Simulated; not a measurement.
# BiNa2, PBE: a self-consistent calculation at fixed positions

Program: an electronic-structure code (development build), plane waves with its own PAW datasets. The cell is a known structure type with other elements put in, then strained and with its atoms displaced. It was generated, and needn't be a real material.

## Input

Lengths are in Å, energies in eV and positions fractional. Keys for the starting density, mixing and convergence are left out.

```yaml
crystal:
  lattice:
    - [4.023669, -0.050317, -0.021964]
    - [-2.05541, 3.524575, 0.049967]
    - [-0.032444, 0.066495, 5.975736]
  atoms:
    - { symbol: Bi, position: [0.014473, 0.012302, 0.002389] }
    - { symbol: Na, position: [0.296997, 0.642521, 0.210693] }
    - { symbol: Na, position: [0.690531, 0.356956, 0.809908] }
kpoints:
  mp_grid: { grid: [5, 5, 3], shift: [0.5, 0.0, 0.5] }
magnetization:
  spin_polarized: false
scf:
  occupations: { method: fermi_dirac, width: 0.0486 }
  lower_state_search: "off"
hamiltonian:
  pseudopotentials: { kind: paw }
  xc: pbe
basis:
  ecutwfc: 420
```

## Result

- Free energy: -15367.2533 eV per cell, -5122.4178 eV per atom (its zero depends on the PAW datasets)
- Energy extrapolated to zero smearing: -15367.2500 eV per cell
- Valence electrons: 33
- k-points at the start of the run: 38
- Spin: not polarised

Electrons near each atom are the smooth valence density's integral over a sphere (radii in Å: Bi 1.40, Na 1.40). The spheres may overlap, only waves up to 11 Å⁻¹ are summed, and the values aren't ionic charges.

| Atom | Electrons |
|---|---|
| Bi 1 | 13.15 |
| Na 2 | 8.63 |
| Na 3 | 8.68 |

Long-wave Fourier components of the smooth valence density, as its integral over the cell times exp(-iG·r), in electrons:

| h k l | d, Å | Re | Im |
|---|---|---|---|
| 0 0 1 | 5.974 | 17.7 | -0.51 |
| 1 -1 0 | 3.525 | 1.86 | -0.41 |
| 0 1 0 | 3.498 | 0.53 | -0.73 |
| 1 0 0 | 3.450 | 4.57 | -1.02 |
| 1 -1 -1 | 3.063 | -4.84 | -1.31 |
| 0 1 1 | 3.048 | 15.3 | -1.20 |
| 1 -1 1 | 3.009 | 16.3 | -0.46 |
| 1 0 1 | 2.990 | -5.43 | -0.49 |
| 0 1 -1 | 2.990 | -4.55 | -1.31 |
| 0 0 2 | 2.987 | -2.96 | 1.15 |
| 1 0 -1 | 2.986 | 18.3 | 0.49 |
| 1 -1 -2 | 2.302 | 4.78 | -0.03 |
| 0 1 2 | 2.297 | 16.5 | -2.02 |
| 1 0 2 | 2.261 | 2.02 | -0.34 |

This state isn't known to be the ground state.
